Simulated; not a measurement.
# Tl2Ga2F4, PBE: a self-consistent calculation at fixed positions

Program: an electronic-structure code (development build), plane waves with its own PAW datasets. The cell is a known structure type with other elements put in, at an estimated volume. It was generated, and needn't be a real material.

## Input

Lengths are in Å, energies in eV and positions fractional. Keys for the starting density, mixing and convergence are left out.

```yaml
crystal:
  lattice:
    - [0.0, 0.0, 5.658783]
    - [3.550739, -3.550739, 2.829392]
    - [3.550739, 3.550739, -2.829392]
  atoms:
    - { symbol: Tl, position: [0.25, 0.0, 0.0] }
    - { symbol: Tl, position: [0.75, 0.0, 0.0] }
    - { symbol: Ga, position: [0.75, 0.5, 0.5] }
    - { symbol: Ga, position: [0.25, 0.5, 0.5] }
    - { symbol: F, position: [0.657, 0.5, 0.814] }
    - { symbol: F, position: [0.157, 0.186, 0.5] }
    - { symbol: F, position: [0.343, 0.5, 0.186] }
    - { symbol: F, position: [0.843, 0.814, 0.5] }
kpoints:
  mp_grid: { grid: [4, 4, 4], shift: [0.0, 0.5, 0.5] }
magnetization:
  spin_polarized: false
scf:
  occupations: { method: fermi_dirac, width: 0.0422 }
  lower_state_search: "off"
hamiltonian:
  pseudopotentials: { kind: paw }
  xc: pbe
total_charge: 2
basis:
  ecutwfc: 420
```

## Result

- Free energy: -33701.8569 eV per cell, -4212.7321 eV per atom (its zero depends on the PAW datasets)
- Energy extrapolated to zero smearing: -33701.8511 eV per cell
- Valence electrons: 78
- k-points at the start of the run: 11
- Spin: not polarised

Electrons near each atom are the smooth valence density's integral over a sphere (radii in Å: Tl 1.40, Ga 1.40, F 0.96). The spheres may overlap, only waves up to 11 Å⁻¹ are summed, and the values aren't ionic charges.

| Atom | Electrons |
|---|---|
| Tl 1 | 11.09 |
| Tl 2 | 11.09 |
| Ga 3 | 11.64 |
| Ga 4 | 11.64 |
| F 5 | 6.61 |
| F 6 | 6.61 |
| F 7 | 6.61 |
| F 8 | 6.61 |

Long-wave Fourier components of the smooth valence density, as its integral over the cell times exp(-iG·r), in electrons:

| h k l | d, Å | Re | Im |
|---|---|---|---|
| 0 1 0 | 5.021 | -9.64 | 0.00 |
| 0 0 1 | 5.021 | -9.64 | 0.00 |
| 0 1 1 | 3.551 | 26.3 | 0.00 |
| 0 1 -1 | 3.551 | 26.3 | 0.00 |
| 2 1 -1 | 2.829 | -9.05 | 0.00 |
| 1 -1 -1 | 2.769 | -16.0 | 0.00 |
| 1 0 1 | 2.769 | -16.0 | 0.00 |
| 1 0 -2 | 2.769 | 16.0 | 0.00 |
| 1 1 1 | 2.769 | 16.0 | 0.00 |
| 1 1 -2 | 2.769 | -16.0 | 0.00 |
| 1 2 0 | 2.769 | -16.0 | 0.00 |
| 1 2 -1 | 2.769 | 16.0 | 0.00 |
| 1 -1 0 | 2.769 | 16.0 | 0.00 |
| 0 2 0 | 2.511 | 30.5 | 0.00 |

This state isn't known to be the ground state.
